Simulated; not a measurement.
# MoTa2N2, a composed functional: a self-consistent calculation at fixed positions

Program: an electronic-structure code (development build), plane waves with its own PAW datasets. The cell is a crystal's, with a point defect. It was generated, and needn't be a real material.

## Input

Lengths are in Å, energies in eV and positions fractional. Keys for the starting density, mixing and convergence are left out.

```yaml
crystal:
  lattice:
    - [2.939174, 0.070182, -0.090565]
    - [0.070182, 3.063008, -0.046912]
    - [-0.22928, -0.118765, 7.694211]
  atoms:
    - { symbol: Mo, position: [0.501663, 0.034139, 0.090984], spin: 2.0 }
    - { symbol: Ta, position: [0.006354, 0.497099, 0.338426] }
    - { symbol: Ta, position: [0.479492, 0.989118, 0.671001] }
    - { symbol: "N", position: [0.991158, 0.522176, 0.612473] }
    - { symbol: "N", position: [0.515037, 0.964084, 0.370208] }
kpoints:
  mp_grid: { grid: [6, 6, 3], shift: [0, 0, 0] }
magnetization:
  spin_polarized: true
scf:
  occupations: { method: fermi_dirac }
hamiltonian:
  pseudopotentials: { kind: paw }
  xc:
    exchange: pbe
    correlation: pbe
    exx: { coeff: 0.41, omega: 0.234 }
basis:
  ecutwfc: 420
```

## Result

- Free energy: -25594.2284 eV per cell, -5118.8457 eV per atom (its zero depends on the PAW datasets)
- Energy extrapolated to zero smearing: -25594.2025 eV per cell
- Valence electrons: 50
- k-points at the start of the run: 56
- Spin: collinear
- Total spin moment of the cell: about 0.5 μB

Electrons near each atom are the smooth valence density's integral over a sphere (radii in Å: Mo 1.40, Ta 1.40, N 1.02). The spheres may overlap, only waves up to 11 Å⁻¹ are summed, and the values aren't ionic charges. The spin moments are the program's own, from other spheres that don't overlap.

| Atom | Electrons | Spin moment, μB |
|---|---|---|
| Mo 1 | 12.56 | 0.71 |
| Ta 2 | 11.81 | -0.01 |
| Ta 3 | 11.30 | -0.21 |
| N 4 | 5.18 | 0.00 |
| N 5 | 5.24 | -0.03 |

Long-wave Fourier components of the smooth valence density, as its integral over the cell times exp(-iG·r), in electrons:

| h k l | d, Å | Re | Im |
|---|---|---|---|
| 0 0 1 | 7.681 | -7.63 | -6.88 |
| 0 0 2 | 3.841 | -3.96 | -8.15 |
| 0 1 0 | 3.059 | 7.29 | -0.04 |
| 1 0 0 | 2.933 | -7.10 | -0.44 |
| 0 1 -1 | 2.871 | 7.63 | -4.60 |
| 0 1 1 | 2.815 | 5.30 | -0.09 |
| 1 0 -1 | 2.796 | -7.10 | 2.13 |
| 1 0 1 | 2.687 | -5.54 | -1.53 |
| 0 0 3 | 2.560 | 13.1 | -6.48 |
| 0 1 -2 | 2.427 | 2.33 | 7.69 |
| 1 0 -2 | 2.401 | -0.94 | -7.64 |
| 0 1 2 | 2.360 | 0.21 | -8.36 |
| 1 0 2 | 2.267 | -1.59 | 7.73 |
| 1 1 0 | 2.167 | -17.5 | 0.30 |

This state isn't known to be the ground state.
